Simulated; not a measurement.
# VHgRb2Se4, PBE with spin-orbit coupling: a self-consistent calculation at fixed positions

Program: an electronic-structure code (development build), plane waves with its own PAW datasets. The cell is a known structure type with other elements put in, at an estimated volume. It was generated, and needn't be a real material.

## Input

Lengths are in Å, energies in eV and positions fractional. Keys for the starting density, mixing and convergence are left out.

```yaml
crystal:
  lattice:
    - [-4.038271, 4.038271, 3.478486]
    - [4.038271, -4.038271, 3.478486]
    - [4.038271, 4.038271, -3.478486]
  atoms:
    - { symbol: V, position: [0.5, 0.5, 0.0], spin: 2, spin_axis: [-0.6039, 0.6039, 0.52019] }
    - { symbol: Hg, position: [0.0, 0.0, 0.0] }
    - { symbol: Rb, position: [0.5, 0.0, 0.5] }
    - { symbol: Rb, position: [0.0, 0.5, 0.5] }
    - { symbol: Se, position: [0.5641, 0.5641, 0.6556] }
    - { symbol: Se, position: [0.4359, 0.0915, 0.0] }
    - { symbol: Se, position: [0.9085, 0.9085, 0.3444] }
    - { symbol: Se, position: [0.0915, 0.4359, 0.0] }
kpoints:
  mp_grid: { grid: [4, 4, 3], shift: [0.0, 0.0, 0.0] }
magnetization:
  noncollinear: true
  spin_orbit: true
scf:
  occupations: { method: fermi_dirac, width: 0.0917 }
hamiltonian:
  pseudopotentials: { kind: paw_fr }
  xc: pbe
basis:
  ecutwfc: 420
```

## Result

- Free energy: -45184.5609 eV per cell, -5648.0701 eV per atom (its zero depends on the PAW datasets)
- Energy extrapolated to zero smearing: -45184.5242 eV per cell
- Valence electrons: 115
- k-points at the start of the run: 48
- Spin: spinor wavefunctions
- Total spin moment of the cell: about (-0.6, 0.6, 0.5) μB

Electrons near each atom are the smooth valence density's integral over a sphere (radii in Å: V 1.40, Hg 1.40, Rb 1.40, Se 1.40). The spheres may overlap, only waves up to 11 Å⁻¹ are summed, and the values aren't ionic charges. The spin moments are the program's own, under a smooth weight round each atom that overlaps its neighbours', so an atom can show some of a neighbour's spin and they needn't add up to the total.

| Atom | Electrons | Spin moment (x, y, z), μB |
|---|---|---|
| V 1 | 11.83 | -0.74, 0.74, 0.64 |
| Hg 2 | 18.58 | 0.00, 0.00, 0.00 |
| Rb 3 | 7.48 | 0.00, 0.00, 0.00 |
| Rb 4 | 7.48 | 0.00, 0.00, 0.00 |
| Se 5 | 14.96 | 0.04, -0.04, -0.04 |
| Se 6 | 14.96 | 0.04, -0.04, -0.04 |
| Se 7 | 14.96 | 0.04, -0.04, -0.04 |
| Se 8 | 14.96 | 0.04, -0.04, -0.03 |

Long-wave Fourier components of the smooth valence density, as its integral over the cell times exp(-iG·r), in electrons:

| h k l | d, Å | Re | Im |
|---|---|---|---|
| 0 0 1 | 5.711 | 27.1 | 0.00 |
| 1 -1 0 | 5.711 | 27.1 | 0.00 |
| 0 1 0 | 5.271 | 3.74 | 0.00 |
| 0 1 -1 | 5.271 | 3.74 | 0.00 |
| 1 0 0 | 5.271 | 3.74 | 0.00 |
| 1 0 -1 | 5.271 | 3.74 | 0.00 |
| 1 -1 1 | 4.038 | 7.64 | 0.00 |
| 1 -1 -1 | 4.038 | 7.64 | 0.00 |
| 1 1 -1 | 3.478 | -14.1 | 0.00 |
| 0 1 1 | 3.206 | 5.57 | -33.2 |
| 0 1 -2 | 3.206 | 5.57 | -33.2 |
| 1 0 1 | 3.206 | 5.57 | -33.2 |
| 1 0 -2 | 3.206 | 5.57 | -33.2 |
| 1 -2 0 | 3.206 | 5.57 | -33.2 |

This state isn't known to be the ground state.
